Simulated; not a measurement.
# Tl2Ti2P2S10Na8Mg4Sn4, r2SCAN: a self-consistent calculation at fixed positions

Program: an electronic-structure code (development build), plane waves with its own PAW datasets. The cell is a stack of two films. It was generated, and needn't be a real material.

## Input

Lengths are in Å, energies in eV and positions fractional. Keys for the starting density, mixing and convergence are left out.

```yaml
crystal:
  lattice:
    - [9.502321, -0.07373, 0.017969]
    - [-0.454548, 5.46872, -0.012113]
    - [0.029678, -0.031877, 15.436764]
  atoms:
    - { symbol: Tl, position: [0.488772, 0.546385, 0.359271] }
    - { symbol: Tl, position: [0.529231, 0.045805, 0.067464] }
    - { symbol: Ti, position: [0.941672, 0.777966, 0.344158] }
    - { symbol: Ti, position: [0.052271, 0.844133, 0.104209] }
    - { symbol: P, position: [0.267686, 0.058952, 0.265338] }
    - { symbol: P, position: [0.771843, 0.587093, 0.176926] }
    - { symbol: S, position: [0.185422, 0.726393, 0.245516] }
    - { symbol: S, position: [0.857333, 0.900027, 0.205607] }
    - { symbol: S, position: [0.268626, 0.695993, 0.011991] }
    - { symbol: S, position: [0.761931, 0.948341, 0.4152] }
    - { symbol: S, position: [0.125152, 0.143578, 0.36332] }
    - { symbol: S, position: [0.916778, 0.491237, 0.082479] }
    - { symbol: S, position: [0.802252, 0.4743, 0.298882] }
    - { symbol: S, position: [0.205981, 0.159696, 0.156518] }
    - { symbol: S, position: [0.480646, 0.061291, 0.298036] }
    - { symbol: S, position: [0.55608, 0.561784, 0.14342] }
    - { symbol: Na, position: [0.650045, 0.127336, 0.601464] }
    - { symbol: Na, position: [0.658976, 0.610365, 0.865454] }
    - { symbol: Na, position: [0.161911, 0.601657, 0.517139] }
    - { symbol: Na, position: [0.170099, 0.125829, 0.779982] }
    - { symbol: Na, position: [0.008386, 0.131703, 0.598741] }
    - { symbol: Na, position: [0.98801, 0.611356, 0.869264] }
    - { symbol: Na, position: [0.496556, 0.649646, 0.525417] }
    - { symbol: Na, position: [0.500949, 0.108095, 0.780874] }
    - { symbol: Mg, position: [0.334442, 0.615699, 0.684326] }
    - { symbol: Mg, position: [0.333949, 0.147103, 0.953381] }
    - { symbol: Mg, position: [0.828972, 0.654213, 0.689343] }
    - { symbol: Mg, position: [0.822723, 0.142617, 0.940692] }
    - { symbol: Sn, position: [0.319465, 0.091987, 0.597508] }
    - { symbol: Sn, position: [0.322433, 0.621901, 0.863594] }
    - { symbol: Sn, position: [0.826712, 0.649587, 0.510788] }
    - { symbol: Sn, position: [0.822121, 0.105366, 0.772275] }
kpoints:
  mp_grid: { grid: [2, 4, 2], shift: [0.0, 0.5, 0.0] }
magnetization:
  spin_polarized: false
scf:
  occupations: { method: methfessel_paxton, width: 0.1625 }
  lower_state_search: "off"
hamiltonian:
  pseudopotentials: { kind: paw }
  xc: r2scan
basis:
  ecutwfc: 500
```

## Result

- Free energy: -82277.8874 eV per cell, -2571.1840 eV per atom (its zero depends on the PAW datasets)
- Energy extrapolated to zero smearing: -82277.8909 eV per cell
- Valence electrons: 288
- k-points at the start of the run: 8
- Spin: not polarised

Electrons near each atom are the smooth valence density's integral over a sphere (radii in Å: Tl 1.40, Ti 1.40, P 1.39, S 1.32, Na 1.40, Mg 1.40, Sn 1.40). The spheres may overlap, only waves up to 11 Å⁻¹ are summed, and the values aren't ionic charges.

| Atom | Electrons |
|---|---|
| Tl 1 | 11.21 |
| Tl 2 | 11.22 |
| Ti 3 | 11.19 |
| Ti 4 | 10.97 |
| P 5 | 5.94 |
| P 6 | 5.81 |
| S 7 | 5.63 |
| S 8 | 5.82 |
| S 9 | 5.35 |
| S 10 | 5.44 |
| S 11 | 5.41 |
| S 12 | 5.53 |
| S 13 | 5.71 |
| S 14 | 5.78 |
| S 15 | 5.38 |
| S 16 | 5.34 |
| Na 17 | 8.27 |
| Na 18 | 8.25 |
| Na 19 | 8.23 |
| Na 20 | 8.30 |
| Na 21 | 8.28 |
| Na 22 | 8.25 |
| Na 23 | 8.37 |
| Na 24 | 8.31 |
| Mg 25 | 8.83 |
| Mg 26 | 8.85 |
| Mg 27 | 8.85 |
| Mg 28 | 8.83 |
| Sn 29 | 12.26 |
| Sn 30 | 12.39 |
| Sn 31 | 12.43 |
| Sn 32 | 12.38 |

Long-wave Fourier components of the smooth valence density, as its integral over the cell times exp(-iG·r), in electrons:

| h k l | d, Å | Re | Im |
|---|---|---|---|
| 0 0 1 | 15.437 | -4.54 | 16.8 |
| 1 0 0 | 9.463 | 2.63 | 0.53 |
| 1 0 1 | 8.081 | 1.00 | -16.6 |
| 1 0 -1 | 8.056 | -4.78 | -1.42 |
| 0 0 2 | 7.718 | -6.17 | 0.29 |
| 1 0 2 | 5.991 | -12.4 | -5.35 |
| 1 0 -2 | 5.971 | 0.69 | -0.81 |
| 0 1 0 | 5.465 | 12.5 | 25.5 |
| 0 1 -1 | 5.158 | -9.46 | -14.5 |
| 0 0 3 | 5.146 | -9.21 | 10.1 |
| 0 1 1 | 5.145 | 31.0 | -7.66 |
| 1 -1 0 | 4.930 | 10.9 | -21.7 |
| 2 0 0 | 4.732 | -10.0 | 36.8 |
| 1 -1 1 | 4.704 | -48.5 | -17.1 |

This state isn't known to be the ground state.
